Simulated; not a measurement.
# Ce2Cl2Si2, revPBE0: a self-consistent calculation at fixed positions

Program: an electronic-structure code (development build), plane waves with its own PAW datasets. The cell is a known structure type with other elements put in, at an estimated volume. It was generated, and needn't be a real material.

## Input

Lengths are in Å, energies in eV and positions fractional. Keys for the starting density, mixing and convergence are left out.

```yaml
crystal:
  lattice:
    - [4.267399, 0.0, 0.0]
    - [0.0, 4.267399, 0.0]
    - [0.0, 0.0, 7.304663]
  atoms:
    - { symbol: Ce, position: [0.0, 0.5, 0.169], spin: 1.0 }
    - { symbol: Ce, position: [0.5, 0.0, 0.831], spin: 1.0 }
    - { symbol: Cl, position: [0.0, 0.5, 0.616] }
    - { symbol: Cl, position: [0.5, 0.0, 0.384] }
    - { symbol: Si, position: [0.0, 0.0, 0.0] }
    - { symbol: Si, position: [0.5, 0.5, 0.0] }
kpoints:
  mp_grid: { grid: [3, 3, 2], shift: [0, 0, 0] }
magnetization:
  spin_polarized: true
scf:
  occupations: { method: fermi_dirac, width: 0.0326 }
hamiltonian:
  pseudopotentials: { kind: paw }
  xc: revpbe0
basis:
  ecutwfc: 420
```

## Result

The hybrid ran on the mesh above. Its free energy and density were then corrected to a 4×4×3 mesh, by adding the change that a revPBE run showed between the two meshes.

- Free energy: -16607.6365 eV per cell, -2767.9394 eV per atom (its zero depends on the PAW datasets)
- Valence electrons: 46
- k-points at the start of the run: 6
- Spin: collinear, with every site's spin moment under 0.01 μB

Electrons near each atom are the smooth valence density's integral over a sphere (radii in Å: Ce 1.40, Cl 1.28, Si 1.40). The spheres may overlap, only waves up to 11 Å⁻¹ are summed, and the values aren't ionic charges.

| Atom | Electrons |
|---|---|
| Ce 1 | 9.71 |
| Ce 2 | 9.71 |
| Cl 3 | 6.20 |
| Cl 4 | 6.20 |
| Si 5 | 4.09 |
| Si 6 | 4.09 |

Long-wave Fourier components of the smooth valence density, as its integral over the cell times exp(-iG·r), in electrons:

| h k l | d, Å | Re | Im |
|---|---|---|---|
| 0 0 1 | 7.305 | 6.99 | 0.00 |
| 0 1 1 | 3.685 | 0.00 | 4.42 |
| 0 1 -1 | 3.685 | 0.00 | -4.42 |
| 1 0 1 | 3.685 | 0.00 | -4.42 |
| 1 0 -1 | 3.685 | 0.00 | 4.42 |
| 0 0 2 | 3.652 | -1.18 | 0.00 |
| 1 1 0 | 3.018 | -13.8 | 0.00 |
| 1 -1 0 | 3.018 | -13.8 | 0.00 |
| 1 1 1 | 2.789 | 2.63 | 0.00 |
| 1 1 -1 | 2.789 | 2.63 | 0.00 |
| 1 -1 1 | 2.789 | 2.63 | 0.00 |
| 1 -1 -1 | 2.789 | 2.63 | 0.00 |
| 0 1 2 | 2.775 | 0.00 | 13.0 |
| 0 1 -2 | 2.775 | 0.00 | -13.0 |

This state isn't known to be the ground state. A hybrid can settle in a wrong state on a partly filled d or f shell, so these values are doubtful.
